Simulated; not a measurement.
# Ca2Al2F8O4, PBE: a self-consistent calculation at fixed positions

Program: an electronic-structure code (development build), plane waves with its own PAW datasets. The cell is strained, with displaced atoms. It was generated, and needn't be a real material.

## Input

Lengths are in Å, energies in eV and positions fractional. Keys for the starting density, mixing and convergence are left out.

```yaml
crystal:
  lattice:
    - [5.116577, 0.20998, -0.141912]
    - [-2.148614, 6.319182, -0.085141]
    - [-0.876446, -1.840426, 6.977833]
  atoms:
    - { symbol: Ca, position: [0.342457, 0.381848, 0.210917] }
    - { symbol: Ca, position: [0.686572, 0.63999, 0.784968] }
    - { symbol: Al, position: [0.012028, 0.837296, 0.336869] }
    - { symbol: Al, position: [0.944846, 0.171794, 0.657776] }
    - { symbol: F, position: [0.215882, 0.659759, 0.299914] }
    - { symbol: F, position: [0.767741, 0.319168, 0.717832] }
    - { symbol: F, position: [0.21443, 0.040394, 0.222183] }
    - { symbol: F, position: [0.81085, 0.988624, 0.768561] }
    - { symbol: F, position: [0.781183, 0.646656, 0.102684] }
    - { symbol: F, position: [0.255802, 0.326507, 0.895954] }
    - { symbol: F, position: [0.247382, 0.359863, 0.527865] }
    - { symbol: F, position: [0.768636, 0.633101, 0.449395] }
    - { symbol: O, position: [0.852516, 0.236454, 0.159282] }
    - { symbol: O, position: [0.186362, 0.71457, 0.8613] }
    - { symbol: O, position: [0.192187, 0.984606, 0.58439] }
    - { symbol: O, position: [0.784521, 0.008159, 0.409203] }
kpoints:
  mp_grid: { grid: [4, 3, 3], shift: [0.5, 0.0, 0.0] }
magnetization:
  spin_polarized: false
scf:
  occupations: { method: gaussian, width: 0.2493 }
  lower_state_search: "off"
hamiltonian:
  pseudopotentials: { kind: paw }
  xc: pbe
basis:
  ecutwfc: 420
```

## Result

- Free energy: -13447.4138 eV per cell, -840.4634 eV per atom (its zero depends on the PAW datasets)
- Energy extrapolated to zero smearing: -13447.0759 eV per cell
- Valence electrons: 106
- k-points at the start of the run: 18
- Spin: not polarised

Electrons near each atom are the smooth valence density's integral over a sphere (radii in Å: Ca 1.40, Al 1.40, F 0.96, O 0.95). The spheres may overlap, only waves up to 11 Å⁻¹ are summed, and the values aren't ionic charges.

| Atom | Electrons |
|---|---|
| Ca 1 | 8.58 |
| Ca 2 | 8.41 |
| Al 3 | 3.94 |
| Al 4 | 5.21 |
| F 5 | 6.75 |
| F 6 | 6.84 |
| F 7 | 6.69 |
| F 8 | 6.79 |
| F 9 | 6.74 |
| F 10 | 6.69 |
| F 11 | 6.63 |
| F 12 | 6.69 |
| O 13 | 5.14 |
| O 14 | 5.17 |
| O 15 | 5.42 |
| O 16 | 5.48 |

Long-wave Fourier components of the smooth valence density, as its integral over the cell times exp(-iG·r), in electrons:

| h k l | d, Å | Re | Im |
|---|---|---|---|
| 0 0 1 | 6.909 | -4.98 | -1.28 |
| 0 1 0 | 6.162 | -8.20 | -1.55 |
| 0 1 -1 | 5.383 | -7.28 | -1.77 |
| 1 0 0 | 4.780 | 11.6 | 0.15 |
| 1 -1 0 | 4.571 | 20.7 | 0.03 |
| 1 0 -1 | 4.443 | 11.3 | -0.28 |
| 0 1 1 | 4.080 | -5.40 | 0.73 |
| 1 -1 -1 | 3.848 | 1.41 | 0.00 |
| 1 -1 1 | 3.777 | -3.91 | -1.12 |
| 1 0 1 | 3.563 | -14.2 | -0.98 |
| 0 0 2 | 3.454 | -18.1 | 2.29 |
| 0 1 -2 | 3.438 | 10.4 | 4.14 |
| 1 1 -1 | 3.401 | -4.08 | -2.66 |
| 1 1 0 | 3.291 | -0.99 | 2.69 |

This state isn't known to be the ground state.
